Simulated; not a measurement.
# Au2O2Si2, r2SCANh: a self-consistent calculation at fixed positions

Program: an electronic-structure code (development build), plane waves with its own PAW datasets. The cell is a known structure type with other elements put in, then strained and with its atoms displaced. It was generated, and needn't be a real material.

## Input

Lengths are in Å, energies in eV and positions fractional. Keys for the starting density, mixing and convergence are left out.

```yaml
crystal:
  lattice:
    - [3.601216, -0.10054, -0.061186]
    - [-0.10054, 3.49067, -0.12631]
    - [-0.137843, -0.284557, 8.071337]
  atoms:
    - { symbol: Au, position: [0.023898, 0.508088, 0.260731] }
    - { symbol: Au, position: [0.486218, 0.055952, 0.716857] }
    - { symbol: O, position: [0.039536, 0.528372, 0.64373] }
    - { symbol: O, position: [0.552967, 0.956504, 0.379414] }
    - { symbol: Si, position: [0.028365, 0.992503, 0.013438] }
    - { symbol: Si, position: [0.407397, 0.579496, 0.017278] }
kpoints:
  mp_grid: { grid: [3, 3, 1], shift: [0, 0, 0] }
magnetization:
  spin_polarized: false
scf:
  occupations: { method: fermi_dirac, width: 0.0126 }
hamiltonian:
  pseudopotentials: { kind: paw }
  xc: r2scanh
basis:
  ecutwfc: 500
```

## Result

The hybrid ran on the mesh above. Its free energy and density were then corrected to a 5×5×3 mesh, by adding the change that an r2SCAN run showed between the two meshes.

- Free energy: -28727.7863 eV per cell, -4787.9644 eV per atom (its zero depends on the PAW datasets)
- Valence electrons: 58
- k-points at the start of the run: 5
- Spin: not polarised

Electrons near each atom are the smooth valence density's integral over a sphere (radii in Å: Au 1.40, O 0.95, Si 1.40). The spheres may overlap, only waves up to 11 Å⁻¹ are summed, and the values aren't ionic charges.

| Atom | Electrons |
|---|---|
| Au 1 | 17.66 |
| Au 2 | 17.46 |
| O 3 | 5.32 |
| O 4 | 5.32 |
| Si 5 | 3.60 |
| Si 6 | 3.62 |

Long-wave Fourier components of the smooth valence density, as its integral over the cell times exp(-iG·r), in electrons:

| h k l | d, Å | Re | Im |
|---|---|---|---|
| 0 0 1 | 8.052 | -6.12 | -0.41 |
| 0 0 2 | 4.026 | -24.3 | -4.46 |
| 1 0 0 | 3.595 | 0.23 | -4.00 |
| 0 1 0 | 3.480 | -0.66 | -0.87 |
| 1 0 -1 | 3.329 | 1.42 | 17.1 |
| 0 1 -1 | 3.282 | -6.99 | -17.1 |
| 1 0 1 | 3.238 | 3.37 | -18.9 |
| 0 1 1 | 3.113 | 3.12 | 16.7 |
| 0 1 -2 | 2.733 | 4.50 | 0.66 |
| 1 0 -2 | 2.732 | 0.89 | 4.36 |
| 0 0 3 | 2.684 | 15.6 | -0.09 |
| 1 0 2 | 2.633 | -4.21 | -0.18 |
| 1 -1 0 | 2.577 | -25.5 | -0.49 |
| 0 1 2 | 2.543 | 0.76 | 5.50 |

This state isn't known to be the ground state.
